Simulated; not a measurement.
# Ce4As4, PBE: a self-consistent calculation at fixed positions

Program: an electronic-structure code (development build), plane waves with its own PAW datasets. The cell is a slab in vacuum. It was generated, and needn't be a real material.

## Input

Lengths are in Å, energies in eV and positions fractional. Keys for the starting density, mixing and convergence are left out.

```yaml
crystal:
  lattice:
    - [4.294139, 0.0, 0.0]
    - [-2.145903, -3.755911, 0.0]
    - [0.0, 0.0, 24.522632]
  atoms:
    - { symbol: Ce, position: [0.967584, 0.103309, 0.040838] }
    - { symbol: Ce, position: [0.565309, 0.386098, 0.181482] }
    - { symbol: Ce, position: [0.175431, 0.677003, 0.317987] }
    - { symbol: Ce, position: [0.952723, 0.135595, 0.480861] }
    - { symbol: As, position: [0.252824, 0.759664, 0.101664] }
    - { symbol: As, position: [0.848175, 0.024801, 0.246753] }
    - { symbol: As, position: [0.62449, 0.44617, 0.407965] }
    - { symbol: As, position: [0.189428, 0.698462, 0.541516] }
kpoints:
  mp_grid: { grid: [5, 5, 1], shift: [0.0, 0.0, 0.0] }
magnetization:
  spin_polarized: false
scf:
  occupations: { method: fermi_dirac }
  lower_state_search: "off"
hamiltonian:
  pseudopotentials: { kind: paw }
  xc: pbe
basis:
  ecutwfc: 420
```

## Result

- Free energy: -45733.8352 eV per cell, -5716.7294 eV per atom (its zero depends on the PAW datasets)
- Energy extrapolated to zero smearing: -45733.3617 eV per cell
- Valence electrons: 108
- k-points at the start of the run: 13
- Spin: not polarised

Electrons near each atom are the smooth valence density's integral over a sphere (radii in Å: Ce 1.40, As 1.40). The spheres may overlap, only waves up to 11 Å⁻¹ are summed, and the values aren't ionic charges.

| Atom | Electrons |
|---|---|
| Ce 1 | 9.33 |
| Ce 2 | 9.29 |
| Ce 3 | 9.22 |
| Ce 4 | 9.35 |
| As 5 | 14.19 |
| As 6 | 14.22 |
| As 7 | 14.02 |
| As 8 | 14.01 |

Long-wave Fourier components of the smooth valence density, as its integral over the cell times exp(-iG·r), in electrons:

| h k l | d, Å | Re | Im |
|---|---|---|---|
| 0 0 1 | 24.523 | -14.9 | -53.9 |
| 0 0 2 | 12.261 | 14.1 | -11.5 |
| 0 0 3 | 8.174 | -15.7 | -8.28 |
| 0 0 4 | 6.131 | 10.0 | -11.8 |
| 0 0 5 | 4.904 | -6.97 | -6.70 |
| 0 0 6 | 4.087 | -15.6 | -12.0 |
| 0 1 0 | 3.756 | -0.97 | 9.80 |
| 1 0 0 | 3.728 | 11.6 | -4.63 |
| 1 -1 0 | 3.728 | -9.74 | 3.39 |
| 0 1 1 | 3.713 | 13.3 | -2.85 |
| 0 1 -1 | 3.713 | 13.3 | 0.78 |
| 1 0 1 | 3.686 | 6.53 | -3.47 |
| 1 0 -1 | 3.686 | -8.34 | -2.17 |
| 1 -1 1 | 3.685 | 4.03 | 3.58 |

This state isn't known to be the ground state.
